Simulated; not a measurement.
# Te4Th2I4, PBE: a self-consistent calculation at fixed positions

Program: an electronic-structure code (development build), plane waves with its own PAW datasets. The cell matches entry 1526370 of the Crystallography Open Database, at 1.005 times its volume per atom.

## Input

Lengths are in Å, energies in eV and positions fractional. Keys for the starting density, mixing and convergence are left out.

```yaml
crystal:
  lattice:
    - [7.655096, 0.0, 0.0]
    - [3.827548, -7.180284, 0.0]
    - [2.807874, 0.0, -7.21299]
  atoms:
    - { symbol: Te, position: [0.1343, 0.0, 0.6549] }
    - { symbol: Te, position: [0.8657, 0.0, 0.3451] }
    - { symbol: Th, position: [0.1415, 0.717, 0.0] }
    - { symbol: Th, position: [0.8585, 0.283, 0.0] }
    - { symbol: Te, position: [0.6537, 0.0, 0.125] }
    - { symbol: Te, position: [0.3463, 0.0, 0.875] }
    - { symbol: I, position: [0.4366, 0.5846, 0.2549] }
    - { symbol: I, position: [0.9788, 0.5846, 0.7451] }
    - { symbol: I, position: [0.5634, 0.4154, 0.7451] }
    - { symbol: I, position: [0.0212, 0.4154, 0.2549] }
kpoints:
  mp_grid: { grid: [3, 3, 3], shift: [0.0, 0.5, 0.5] }
magnetization:
  spin_polarized: false
scf:
  occupations: { method: fermi_dirac }
  lower_state_search: "off"
hamiltonian:
  pseudopotentials: { kind: paw }
  xc: pbe
basis:
  ecutwfc: 420
```

## Result

- Free energy: -84448.8948 eV per cell, -8444.8895 eV per atom (its zero depends on the PAW datasets)
- Energy extrapolated to zero smearing: -84448.8920 eV per cell
- Valence electrons: 156
- k-points at the start of the run: 10
- Spin: not polarised

Electrons near each atom are the smooth valence density's integral over a sphere (radii in Å: Te 1.40, Th 1.40, I 1.40). The spheres may overlap, only waves up to 11 Å⁻¹ are summed, and the values aren't ionic charges.

| Atom | Electrons |
|---|---|
| Te 1 | 14.12 |
| Te 2 | 14.12 |
| Th 3 | 8.48 |
| Th 4 | 8.48 |
| Te 5 | 14.12 |
| Te 6 | 14.12 |
| I 7 | 15.13 |
| I 8 | 15.13 |
| I 9 | 15.13 |
| I 10 | 15.13 |

Long-wave Fourier components of the smooth valence density, as its integral over the cell times exp(-iG·r), in electrons:

| h k l | d, Å | Re | Im |
|---|---|---|---|
| 0 0 1 | 7.213 | 21.3 | 0.00 |
| 0 1 0 | 7.180 | 0.64 | 0.00 |
| 1 0 0 | 6.389 | 16.0 | 0.00 |
| 1 1 0 | 6.389 | 16.0 | 0.00 |
| 1 0 1 | 5.810 | 7.05 | 0.00 |
| 1 1 1 | 5.810 | 7.05 | 0.00 |
| 0 1 1 | 5.089 | 2.19 | 0.00 |
| 0 1 -1 | 5.089 | 2.19 | 0.00 |
| 1 0 -1 | 4.159 | -25.4 | 0.00 |
| 1 1 -1 | 4.159 | -25.4 | 0.00 |
| 1 -1 0 | 3.975 | -12.8 | 0.00 |
| 1 2 0 | 3.975 | -12.8 | 0.00 |
| 1 -1 1 | 3.823 | 34.0 | 0.00 |
| 1 2 1 | 3.823 | 34.0 | 0.00 |

This state isn't known to be the ground state.
